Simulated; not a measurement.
# Ge2Zn2P4, r2SCAN: a self-consistent calculation at fixed positions

Program: an electronic-structure code (development build), plane waves with its own PAW datasets. The cell matches entry 2310649 of the Crystallography Open Database, at 1.044 times its volume per atom.

## Input

Lengths are in Å, energies in eV and positions fractional. Keys for the starting density, mixing and convergence are left out.

```yaml
crystal:
  lattice:
    - [0.0, 5.538289, 0.0]
    - [5.538289, 0.0, 0.0]
    - [2.769144, 2.769144, -5.457142]
  atoms:
    - { symbol: Ge, position: [0.5, 0.5, 0.0] }
    - { symbol: Ge, position: [0.25, 0.75, 0.5] }
    - { symbol: Zn, position: [0.0, 0.0, 0.0] }
    - { symbol: Zn, position: [0.75, 0.25, 0.5] }
    - { symbol: P, position: [0.375, 0.389, 0.75] }
    - { symbol: P, position: [0.611, 0.125, 0.25] }
    - { symbol: P, position: [0.875, 0.861, 0.75] }
    - { symbol: P, position: [0.139, 0.625, 0.25] }
kpoints:
  mp_grid: { grid: [4, 4, 4], shift: [0.0, 0.0, 0.0] }
magnetization:
  spin_polarized: false
scf:
  occupations: { method: fermi_dirac, width: 0.0283 }
  lower_state_search: "off"
hamiltonian:
  pseudopotentials: { kind: paw }
  xc: r2scan
basis:
  ecutwfc: 500
```

## Result

- Free energy: -18295.9738 eV per cell, -2286.9967 eV per atom (its zero depends on the PAW datasets)
- Energy extrapolated to zero smearing: -18295.9738 eV per cell
- Valence electrons: 72
- k-points at the start of the run: 13
- Spin: not polarised

Electrons near each atom are the smooth valence density's integral over a sphere (radii in Å: Ge 1.40, Zn 1.40, P 1.39). The spheres may overlap, only waves up to 11 Å⁻¹ are summed, and the values aren't ionic charges.

| Atom | Electrons |
|---|---|
| Ge 1 | 13.18 |
| Ge 2 | 13.18 |
| Zn 3 | 11.36 |
| Zn 4 | 11.36 |
| P 5 | 4.61 |
| P 6 | 4.61 |
| P 7 | 4.61 |
| P 8 | 4.61 |

Long-wave Fourier components of the smooth valence density, as its integral over the cell times exp(-iG·r), in electrons:

| h k l | d, Å | Re | Im |
|---|---|---|---|
| 0 1 1 | 4.939 | -1.95 | -1.95 |
| 1 0 1 | 4.939 | -1.95 | 1.95 |
| 0 1 0 | 4.939 | -1.95 | 1.95 |
| 1 0 0 | 4.939 | -1.95 | -1.95 |
| 1 1 0 | 3.182 | 37.3 | 8.10 |
| 1 1 2 | 3.182 | 37.3 | -8.10 |
| 1 -1 1 | 3.182 | 37.3 | 8.10 |
| 1 -1 -1 | 3.182 | 37.3 | -8.10 |
| 0 1 2 | 3.041 | -0.91 | 0.91 |
| 0 1 -1 | 3.041 | -0.91 | -0.91 |
| 1 0 2 | 3.041 | -0.91 | -0.91 |
| 1 0 -1 | 3.041 | -0.91 | 0.91 |
| 0 2 1 | 2.769 | 28.7 | 0.00 |
| 2 0 1 | 2.769 | 28.7 | 0.00 |

This state isn't known to be the ground state.
